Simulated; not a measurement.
# PCa3F3, r2SCAN: a self-consistent calculation at fixed positions

Program: an electronic-structure code (development build), plane waves with its own PAW datasets. The cell is a known structure type with other elements put in, then strained and with its atoms displaced. It was generated, and needn't be a real material.

## Input

Lengths are in Å, energies in eV and positions fractional. Keys for the starting density, mixing and convergence are left out.

```yaml
crystal:
  lattice:
    - [5.041368, 0.080639, -0.04064]
    - [0.080639, 5.079347, 0.012439]
    - [-0.04064, 0.012439, 5.133274]
  atoms:
    - { symbol: P, position: [0.007131, 0.005329, 0.998639] }
    - { symbol: Ca, position: [0.487936, 0.013122, 0.989744] }
    - { symbol: Ca, position: [0.013802, 0.520698, 0.985492] }
    - { symbol: Ca, position: [0.012412, 0.026316, 0.52705] }
    - { symbol: F, position: [0.011334, 0.496752, 0.491909] }
    - { symbol: F, position: [0.526607, 0.971473, 0.528863] }
    - { symbol: F, position: [0.506358, 0.493104, 0.993605] }
kpoints:
  mp_grid: { grid: [4, 4, 4], shift: [0.5, 0.5, 0.0] }
magnetization:
  spin_polarized: false
scf:
  occupations: { method: fermi_dirac }
  lower_state_search: "off"
hamiltonian:
  pseudopotentials: { kind: paw }
  xc: r2scan
basis:
  ecutwfc: 500
```

## Result

- Free energy: -8664.0990 eV per cell, -1237.7284 eV per atom (its zero depends on the PAW datasets)
- Energy extrapolated to zero smearing: -8664.0990 eV per cell
- Valence electrons: 56
- k-points at the start of the run: 32
- Spin: not polarised

Electrons near each atom are the smooth valence density's integral over a sphere (radii in Å: P 1.39, Ca 1.40, F 0.96). The spheres may overlap, only waves up to 11 Å⁻¹ are summed, and the values aren't ionic charges.

| Atom | Electrons |
|---|---|
| P 1 | 5.10 |
| Ca 2 | 8.63 |
| Ca 3 | 8.58 |
| Ca 4 | 8.59 |
| F 5 | 6.70 |
| F 6 | 6.70 |
| F 7 | 6.71 |

Long-wave Fourier components of the smooth valence density, as its integral over the cell times exp(-iG·r), in electrons:

| h k l | d, Å | Re | Im |
|---|---|---|---|
| 0 0 1 | 5.133 | 5.28 | 3.69 |
| 0 1 0 | 5.077 | 4.89 | -0.26 |
| 1 0 0 | 5.039 | 5.06 | -1.14 |
| 1 1 0 | 3.635 | -9.64 | -0.13 |
| 1 0 -1 | 3.625 | -9.61 | -0.70 |
| 0 1 1 | 3.619 | -9.21 | 2.15 |
| 0 1 -1 | 3.600 | -9.10 | -2.07 |
| 1 0 1 | 3.567 | -9.67 | -1.36 |
| 1 -1 0 | 3.521 | -9.11 | 1.33 |
| 1 1 -1 | 2.978 | 1.87 | 2.65 |
| 1 1 1 | 2.956 | 2.15 | 1.81 |
| 1 -1 -1 | 2.924 | 1.75 | -4.08 |
| 1 -1 1 | 2.883 | 1.13 | -4.72 |
| 0 0 2 | 2.566 | 30.4 | -0.84 |

This state isn't known to be the ground state.
